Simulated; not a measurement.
# Os8Gd4, PBE +U: a self-consistent calculation at fixed positions

Program: an electronic-structure code (development build), plane waves with its own PAW datasets. The cell is strained, with displaced atoms. It was generated, and needn't be a real material.

## Input

Lengths are in Å, energies in eV and positions fractional. Keys for the starting density, mixing and convergence are left out.

```yaml
crystal:
  lattice:
    - [5.338089, -0.043976, -0.10018]
    - [-2.707129, 4.668277, 0.029393]
    - [-0.166458, -0.03971, 9.272781]
  atoms:
    - { symbol: Os, position: [0.996942, 0.992721, 0.000614] }
    - { symbol: Os, position: [0.002071, 0.00493, 0.501408] }
    - { symbol: Os, position: [0.825038, 0.660911, 0.247651] }
    - { symbol: Os, position: [0.154781, 0.819223, 0.749519] }
    - { symbol: Os, position: [0.33325, 0.17023, 0.251335] }
    - { symbol: Os, position: [0.157037, 0.322633, 0.742591] }
    - { symbol: Os, position: [0.83468, 0.172245, 0.251519] }
    - { symbol: Os, position: [0.666481, 0.822649, 0.742733] }
    - { symbol: Gd, position: [0.326072, 0.671669, 0.06198] }
    - { symbol: Gd, position: [0.666653, 0.337284, 0.562203] }
    - { symbol: Gd, position: [0.339278, 0.678331, 0.436187] }
    - { symbol: Gd, position: [0.668839, 0.336375, 0.938449] }
kpoints:
  mp_grid: { grid: [4, 4, 2], shift: [0.5, 0.0, 0.5] }
magnetization:
  spin_polarized: false
scf:
  occupations: { method: fermi_dirac, width: 0.0104 }
hamiltonian:
  pseudopotentials: { kind: paw }
  xc: pbe
  hubbard:
    projectors: all-electron-ortho-atomic
    sites:
      - { species: Gd, l: f, u_eff: 2.99 }
      - { species: Os, l: d, u_eff: 3.08 }
basis:
  ecutwfc: 420
```

## Result

- Free energy: -128347.4656 eV per cell, -10695.6221 eV per atom (its zero depends on the PAW datasets)
- Energy extrapolated to zero smearing: -128347.4608 eV per cell
- Valence electrons: 200
- k-points at the start of the run: 16
- Spin: not polarised

Electrons near each atom are the smooth valence density's integral over a sphere (radii in Å: Os 1.40, Gd 1.40). The spheres may overlap, only waves up to 11 Å⁻¹ are summed, and the values aren't ionic charges.

| Atom | Electrons |
|---|---|
| Os 1 | 14.81 |
| Os 2 | 14.87 |
| Os 3 | 14.89 |
| Os 4 | 14.89 |
| Os 5 | 14.90 |
| Os 6 | 14.90 |
| Os 7 | 14.88 |
| Os 8 | 14.90 |
| Gd 9 | 15.94 |
| Gd 10 | 15.96 |
| Gd 11 | 15.95 |
| Gd 12 | 15.93 |

Eigenvalues of the Hubbard occupation matrices (for one spin):

- Os 1 5d: 0.59 0.60 0.77 0.78 0.79
- Os 2 5d: 0.60 0.61 0.75 0.77 0.78
- Os 3 5d: 0.61 0.67 0.70 0.75 0.77
- Os 4 5d: 0.59 0.68 0.70 0.76 0.76
- Os 5 5d: 0.61 0.67 0.70 0.73 0.77
- Os 6 5d: 0.60 0.68 0.69 0.73 0.78
- Os 7 5d: 0.60 0.68 0.70 0.74 0.77
- Os 8 5d: 0.60 0.68 0.70 0.74 0.76
- Gd 9 4f: 0.01 0.01 0.01 0.91 0.93 0.95 0.98
- Gd 10 4f: 0.01 0.01 0.01 0.85 0.96 0.96 0.98
- Gd 11 4f: 0.01 0.01 0.01 0.85 0.95 0.96 0.98
- Gd 12 4f: 0.01 0.01 0.01 0.88 0.95 0.95 0.98

Long-wave Fourier components of the smooth valence density, as its integral over the cell times exp(-iG·r), in electrons:

| h k l | d, Å | Re | Im |
|---|---|---|---|
| 0 0 1 | 9.268 | -1.38 | -0.15 |
| 1 -1 0 | 4.660 | 9.32 | -1.47 |
| 0 1 0 | 4.646 | 8.28 | 1.13 |
| 0 0 2 | 4.634 | -10.2 | -2.48 |
| 1 0 0 | 4.593 | 10.7 | 1.27 |
| 1 -1 -1 | 4.210 | 1.51 | -2.94 |
| 1 0 -1 | 4.176 | -1.21 | -1.87 |
| 0 1 -1 | 4.168 | 3.10 | 1.49 |
| 0 1 1 | 4.138 | -4.36 | 0.49 |
| 1 -1 1 | 4.118 | -3.70 | -0.50 |
| 1 0 1 | 4.058 | 3.15 | 2.01 |
| 1 -1 -2 | 3.332 | -7.93 | 0.75 |
| 1 0 -2 | 3.323 | -6.67 | 0.38 |
| 0 1 -2 | 3.296 | -4.25 | 0.25 |

This state isn't known to be the ground state.
